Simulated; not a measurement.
# Mn4Ge4Y4, PBE: a self-consistent calculation at fixed positions

Program: an electronic-structure code (development build), plane waves with its own PAW datasets. The cell matches entry 1533963 of the Crystallography Open Database, at 0.989 times its volume per atom.

## Input

Lengths are in Å, energies in eV and positions fractional. Keys for the starting density, mixing and convergence are left out.

```yaml
crystal:
  lattice:
    - [7.015824, 0.0, 0.0]
    - [0.0, 4.091153, 0.0]
    - [0.0, 0.0, 8.138475]
  atoms:
    - { symbol: Mn, position: [0.151, 0.25, 0.053] }
    - { symbol: Mn, position: [0.349, 0.75, 0.553] }
    - { symbol: Mn, position: [0.651, 0.25, 0.447] }
    - { symbol: Mn, position: [0.849, 0.75, 0.947] }
    - { symbol: Ge, position: [0.271, 0.25, 0.369] }
    - { symbol: Ge, position: [0.229, 0.75, 0.869] }
    - { symbol: Ge, position: [0.771, 0.25, 0.131] }
    - { symbol: Ge, position: [0.729, 0.75, 0.631] }
    - { symbol: "Y", position: [0.024, 0.25, 0.683] }
    - { symbol: "Y", position: [0.476, 0.75, 0.183] }
    - { symbol: "Y", position: [0.524, 0.25, 0.817] }
    - { symbol: "Y", position: [0.976, 0.75, 0.317] }
kpoints:
  mp_grid: { grid: [3, 5, 3], shift: [0.0, 0.5, 0.5] }
magnetization:
  spin_polarized: false
scf:
  occupations: { method: fermi_dirac }
  lower_state_search: "off"
hamiltonian:
  pseudopotentials: { kind: paw }
  xc: pbe
basis:
  ecutwfc: 420
```

## Result

- Free energy: -48173.2832 eV per cell, -4014.4403 eV per atom (its zero depends on the PAW datasets)
- Energy extrapolated to zero smearing: -48172.9470 eV per cell
- Valence electrons: 160
- k-points at the start of the run: 12
- Spin: not polarised

Electrons near each atom are the smooth valence density's integral over a sphere (radii in Å: Mn 1.40, Ge 1.40, Y 1.40). The spheres may overlap, only waves up to 11 Å⁻¹ are summed, and the values aren't ionic charges.

| Atom | Electrons |
|---|---|
| Mn 1 | 14.34 |
| Mn 2 | 14.34 |
| Mn 3 | 14.34 |
| Mn 4 | 14.34 |
| Ge 5 | 13.13 |
| Ge 6 | 13.13 |
| Ge 7 | 13.13 |
| Ge 8 | 13.13 |
| Y 9 | 8.93 |
| Y 10 | 8.93 |
| Y 11 | 8.93 |
| Y 12 | 8.93 |

Long-wave Fourier components of the smooth valence density, as the integral over the cell of the density times exp(-iG·r), in electrons:

| h k l | d, Å | Re | Im |
|---|---|---|---|
| 1 0 1 | 5.314 | 19.9 | 0.00 |
| 1 0 -1 | 5.314 | 19.9 | 0.00 |
| 0 0 2 | 4.069 | 16.1 | 0.00 |
| 0 1 1 | 3.655 | -23.2 | 0.00 |
| 0 1 -1 | 3.655 | 23.2 | 0.00 |
| 1 0 2 | 3.520 | 16.1 | 0.00 |
| 1 0 -2 | 3.520 | -16.1 | 0.00 |
| 2 0 0 | 3.508 | -31.7 | 0.00 |
| 1 1 1 | 3.242 | -4.90 | 0.00 |
| 1 1 -1 | 3.242 | -4.90 | 0.00 |
| 1 -1 1 | 3.242 | 4.90 | 0.00 |
| 1 -1 -1 | 3.242 | 4.90 | 0.00 |
| 2 0 1 | 3.221 | 0.53 | 0.00 |
| 2 0 -1 | 3.221 | -0.53 | 0.00 |

This state isn't known to be the ground state. Spin polarisation was switched off, and a magnetic state may lie much lower.
